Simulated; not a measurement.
# Te2Au2Na2Fe2I4, a composed functional: a self-consistent calculation at fixed positions

Program: an electronic-structure code (development build), plane waves with its own PAW datasets. The cell is a stack of two films. It was generated, and needn't be a real material.

## Input

Lengths are in Å, energies in eV and positions fractional. Keys for the starting density, mixing and convergence are left out.

```yaml
crystal:
  lattice:
    - [7.499755, -0.003227, 0.016161]
    - [-0.001824, 4.244924, -0.005838]
    - [0.023585, -0.015079, 10.99633]
  atoms:
    - { symbol: Te, position: [0.839141, 0.851572, 0.344911] }
    - { symbol: Te, position: [0.344751, 0.38792, 0.195231] }
    - { symbol: Au, position: [0.349162, 0.946687, 0.32834] }
    - { symbol: Au, position: [0.818411, 0.303863, 0.2087] }
    - { symbol: Na, position: [0.08327, 0.858312, 0.080224] }
    - { symbol: Na, position: [0.58173, 0.827776, 0.037054] }
    - { symbol: Fe, position: [0.335883, 0.325194, 0.561494] }
    - { symbol: Fe, position: [0.356372, 0.854757, 0.808897] }
    - { symbol: I, position: [0.573791, 0.713207, 0.492618] }
    - { symbol: I, position: [0.595019, 0.331177, 0.734516] }
    - { symbol: I, position: [0.118061, 0.830054, 0.655971] }
    - { symbol: I, position: [0.147467, 0.246875, 0.890349] }
kpoints:
  mp_grid: { grid: [3, 4, 2], shift: [0.0, 0.5, 0.0] }
magnetization:
  spin_polarized: false
scf:
  occupations: { method: fermi_dirac }
  lower_state_search: "off"
hamiltonian:
  pseudopotentials: { kind: paw }
  xc: { exchange: r2scan, correlation: pbesol }
basis:
  ecutwfc: 500
```

## Result

- Free energy: -82470.3041 eV per cell, -6872.5253 eV per atom (its zero depends on the PAW datasets)
- Energy extrapolated to zero smearing: -82470.1734 eV per cell
- Valence electrons: 188
- k-points at the start of the run: 12
- Spin: not polarised

Electrons near each atom are the smooth valence density's integral over a sphere (radii in Å: Te 1.40, Au 1.40, Na 1.40, Fe 1.40, I 1.40). The spheres may overlap, only waves up to 11 Å⁻¹ are summed, and the values aren't ionic charges.

| Atom | Electrons |
|---|---|
| Te 1 | 14.26 |
| Te 2 | 14.32 |
| Au 3 | 18.02 |
| Au 4 | 17.92 |
| Na 5 | 8.32 |
| Na 6 | 8.17 |
| Fe 7 | 15.23 |
| Fe 8 | 15.48 |
| I 9 | 15.26 |
| I 10 | 15.12 |
| I 11 | 15.16 |
| I 12 | 15.23 |

Long-wave Fourier components of the smooth valence density, as its integral over the cell times exp(-iG·r), in electrons:

| h k l | d, Å | Re | Im |
|---|---|---|---|
| 0 0 1 | 10.996 | -14.4 | -7.50 |
| 1 0 0 | 7.500 | -26.2 | -30.1 |
| 1 0 1 | 6.208 | 41.6 | -10.1 |
| 1 0 -1 | 6.184 | -6.06 | 3.41 |
| 0 0 2 | 5.498 | -30.2 | -1.99 |
| 1 0 2 | 4.443 | -0.44 | -4.01 |
| 1 0 -2 | 4.425 | -3.45 | 3.11 |
| 0 1 0 | 4.245 | 14.5 | 3.10 |
| 0 1 -1 | 3.964 | 0.82 | -11.1 |
| 0 1 1 | 3.956 | 2.42 | -17.5 |
| 2 0 0 | 3.750 | -14.7 | 11.1 |
| 1 -1 0 | 3.696 | 11.3 | -10.7 |
| 1 1 0 | 3.693 | 7.62 | -13.9 |
| 0 0 3 | 3.665 | -7.68 | 8.25 |

This state isn't known to be the ground state.
